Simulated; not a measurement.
# In6B2, HSE06: a self-consistent calculation at fixed positions

Program: an electronic-structure code (development build), plane waves with its own PAW datasets. The cell is a known structure type with other elements put in, then strained and with its atoms displaced. It was generated, and needn't be a real material.

## Input

Lengths are in Å, energies in eV and positions fractional. Keys for the starting density, mixing and convergence are left out.

```yaml
crystal:
  lattice:
    - [5.26888, -0.023247, 0.090569]
    - [-0.023247, 5.476754, 0.100009]
    - [0.090569, 0.100009, 5.401934]
  atoms:
    - { symbol: In, position: [0.2948, 0.010254, 0.464519] }
    - { symbol: In, position: [0.553263, 0.777122, 0.01444] }
    - { symbol: In, position: [0.758172, 0.010962, 0.508145] }
    - { symbol: In, position: [0.504826, 0.299909, 0.004082] }
    - { symbol: In, position: [0.017058, 0.465808, 0.749888] }
    - { symbol: In, position: [0.026461, 0.505296, 0.222615] }
    - { symbol: B, position: [0.014663, 0.01411, 0.975759] }
    - { symbol: B, position: [0.487137, 0.52326, 0.508921] }
kpoints:
  mp_grid: { grid: [2, 2, 2], shift: [0, 0, 0] }
magnetization:
  spin_polarized: false
scf:
  occupations: { method: fermi_dirac }
hamiltonian:
  pseudopotentials: { kind: paw }
  xc: hse06
basis:
  ecutwfc: 420
```

## Result

The hybrid ran on the mesh above. Its free energy and density were then corrected to a 4×4×4 mesh, by adding the change that a PBE run showed between the two meshes.

- Free energy: -33913.8687 eV per cell, -4239.2336 eV per atom (its zero depends on the PAW datasets)
- Valence electrons: 84
- k-points at the start of the run: 8
- Spin: not polarised

Electrons near each atom are the smooth valence density's integral over a sphere (radii in Å: In 1.40, B 1.15). The spheres may overlap, only waves up to 11 Å⁻¹ are summed, and the values aren't ionic charges.

| Atom | Electrons |
|---|---|
| In 1 | 11.59 |
| In 2 | 11.54 |
| In 3 | 11.58 |
| In 4 | 11.56 |
| In 5 | 11.56 |
| In 6 | 11.55 |
| B 7 | 2.17 |
| B 8 | 2.18 |

Long-wave Fourier components of the smooth valence density, as its integral over the cell times exp(-iG·r), in electrons:

| h k l | d, Å | Re | Im |
|---|---|---|---|
| 0 1 0 | 5.474 | -1.27 | -2.85 |
| 0 0 1 | 5.397 | 2.03 | -2.41 |
| 1 0 0 | 5.266 | -2.02 | 0.92 |
| 0 1 1 | 3.916 | -14.5 | -0.26 |
| 1 0 1 | 3.835 | -13.0 | 4.38 |
| 1 -1 0 | 3.813 | -12.1 | 4.89 |
| 1 1 0 | 3.777 | -17.5 | 1.44 |
| 0 1 -1 | 3.774 | -19.7 | 2.45 |
| 1 0 -1 | 3.706 | -7.76 | 0.43 |
| 1 1 1 | 3.170 | -0.86 | 1.06 |
| 1 -1 -1 | 3.116 | 6.97 | -0.98 |
| 1 -1 1 | 3.113 | 0.89 | 0.38 |
| 1 1 -1 | 3.024 | -0.74 | -0.85 |
| 0 2 0 | 2.737 | 17.0 | 6.44 |

This state isn't known to be the ground state.
